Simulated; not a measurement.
# I8Ga2H2Sr, PBE: a self-consistent calculation at fixed positions

Program: an electronic-structure code (development build), plane waves with its own PAW datasets. The cell is a stack of two films. It was generated, and needn't be a real material.

## Input

Lengths are in Å, energies in eV and positions fractional. Keys for the starting density, mixing and convergence are left out.

```yaml
crystal:
  lattice:
    - [4.309522, -0.001583, 0.001668]
    - [1.921752, 3.859915, 0.008415]
    - [0.009649, 0.049692, 24.909196]
  atoms:
    - { symbol: I, position: [0.286486, 0.417064, 0.052188] }
    - { symbol: I, position: [0.216327, 0.403069, 0.451209] }
    - { symbol: I, position: [0.475892, 0.208834, 0.259146] }
    - { symbol: I, position: [0.449281, 0.238982, 0.643647] }
    - { symbol: I, position: [0.957382, 0.69667, 0.156623] }
    - { symbol: I, position: [0.958162, 0.687731, 0.545163] }
    - { symbol: I, position: [0.775758, 0.890158, 0.344754] }
    - { symbol: I, position: [0.749847, 0.880086, 0.738006] }
    - { symbol: Ga, position: [0.28484, 0.055118, 0.834149] }
    - { symbol: Ga, position: [0.651361, 0.384592, 0.843452] }
    - { symbol: H, position: [0.302854, 0.096967, 0.946453] }
    - { symbol: H, position: [0.690977, 0.348058, 0.908505] }
    - { symbol: Sr, position: [0.978777, 0.7191, 0.922686] }
kpoints:
  mp_grid: { grid: [5, 5, 1], shift: [0.0, 0.5, 0.5] }
magnetization:
  spin_polarized: false
scf:
  occupations: { method: cold, width: 0.2783 }
  lower_state_search: "off"
hamiltonian:
  pseudopotentials: { kind: paw }
  xc: pbe
basis:
  ecutwfc: 420
```

## Result

- Free energy: -71245.3189 eV per cell, -5480.4091 eV per atom (its zero depends on the PAW datasets)
- Energy extrapolated to zero smearing: -71245.3170 eV per cell
- Valence electrons: 174
- k-points at the start of the run: 13
- Spin: not polarised

Electrons near each atom are the smooth valence density's integral over a sphere (radii in Å: I 1.40, Ga 1.40, H 0.66, Sr 1.40). The spheres may overlap, only waves up to 11 Å⁻¹ are summed, and the values aren't ionic charges.

| Atom | Electrons |
|---|---|
| I 1 | 14.99 |
| I 2 | 15.05 |
| I 3 | 15.08 |
| I 4 | 15.01 |
| I 5 | 14.96 |
| I 6 | 15.03 |
| I 7 | 15.10 |
| I 8 | 15.03 |
| Ga 9 | 12.01 |
| Ga 10 | 12.28 |
| H 11 | 0.59 |
| H 12 | 0.70 |
| Sr 13 | 8.05 |

Long-wave Fourier components of the smooth valence density, as its integral over the cell times exp(-iG·r), in electrons:

| h k l | d, Å | Re | Im |
|---|---|---|---|
| 0 0 1 | 24.909 | -4.91 | 6.78 |
| 0 0 2 | 12.454 | -13.1 | 6.10 |
| 0 0 3 | 8.303 | -13.7 | -0.41 |
| 0 0 4 | 6.227 | -8.43 | -15.1 |
| 0 0 5 | 4.982 | -7.99 | -15.8 |
| 0 0 6 | 4.152 | 11.2 | -6.64 |
| 0 1 0 | 3.861 | -5.84 | -3.82 |
| 1 0 0 | 3.858 | -1.28 | 0.24 |
| 0 1 1 | 3.817 | -0.16 | 6.55 |
| 1 0 -1 | 3.814 | 2.62 | 3.27 |
| 0 1 -1 | 3.813 | -9.71 | -10.0 |
| 1 0 1 | 3.812 | -8.16 | -15.5 |
| 0 1 2 | 3.692 | -29.3 | 18.4 |
| 1 0 -2 | 3.687 | 32.7 | -23.4 |

This state isn't known to be the ground state.
